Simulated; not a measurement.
# O3KCu, B3LYP: a self-consistent calculation at fixed positions

Program: an electronic-structure code (development build), plane waves with its own PAW datasets. The cell is a known structure type with other elements put in, at an estimated volume. It was generated, and needn't be a real material.

## Input

Lengths are in Å, energies in eV and positions fractional. Keys for the starting density, mixing and convergence are left out.

```yaml
crystal:
  lattice:
    - [4.12967, 0.0, 0.0]
    - [0.0, 4.12967, 0.0]
    - [0.0, 0.0, 4.12967]
  atoms:
    - { symbol: O, position: [0.0, 0.5, 0.5] }
    - { symbol: O, position: [0.5, 0.0, 0.5] }
    - { symbol: O, position: [0.5, 0.5, 0.0] }
    - { symbol: K, position: [0.0, 0.0, 0.0] }
    - { symbol: Cu, position: [0.5, 0.5, 0.5], spin: 1.0 }
kpoints:
  mp_grid: { grid: [4, 4, 4], shift: [0, 0, 0] }
magnetization:
  spin_polarized: true
scf:
  occupations: { method: fermi_dirac }
hamiltonian:
  pseudopotentials: { kind: paw }
  xc: b3lyp
basis:
  ecutwfc: 420
```

## Result

- Free energy: -9877.6699 eV per cell, -1975.5340 eV per atom (its zero depends on the PAW datasets)
- Energy extrapolated to zero smearing: -9877.6601 eV per cell
- Valence electrons: 46
- k-points at the start of the run: 10
- Spin: collinear
- Total spin moment of the cell: about 4.0 μB

Electrons near each atom are the smooth valence density's integral over a sphere (radii in Å: O 0.95, K 1.40, Cu 1.40). The spheres may overlap, only waves up to 11 Å⁻¹ are summed, and the values aren't ionic charges. The spin moments are the program's own, from other spheres that don't overlap.

| Atom | Electrons | Spin moment, μB |
|---|---|---|
| O 1 | 5.41 | 0.97 |
| O 2 | 5.41 | 0.97 |
| O 3 | 5.41 | 0.97 |
| K 4 | 7.85 | 0.00 |
| Cu 5 | 18.71 | 0.82 |

Long-wave Fourier components of the smooth valence density, as its integral over the cell times exp(-iG·r), in electrons:

| h k l | d, Å | Re | Im |
|---|---|---|---|
| 0 0 1 | 4.130 | -14.9 | 0.00 |
| 0 1 0 | 4.130 | -14.9 | 0.00 |
| 1 0 0 | 4.130 | -14.9 | 0.00 |
| 0 1 1 | 2.920 | 14.9 | 0.00 |
| 0 1 -1 | 2.920 | 14.9 | 0.00 |
| 1 0 1 | 2.920 | 14.9 | 0.00 |
| 1 0 -1 | 2.920 | 14.9 | 0.00 |
| 1 1 0 | 2.920 | 14.9 | 0.00 |
| 1 -1 0 | 2.920 | 14.9 | 0.00 |
| 1 1 1 | 2.384 | 1.99 | 0.00 |
| 1 1 -1 | 2.384 | 1.99 | 0.00 |
| 1 -1 1 | 2.384 | 1.99 | 0.00 |
| 1 -1 -1 | 2.384 | 1.99 | 0.00 |
| 0 0 2 | 2.065 | 24.0 | 0.00 |

This state isn't known to be the ground state.
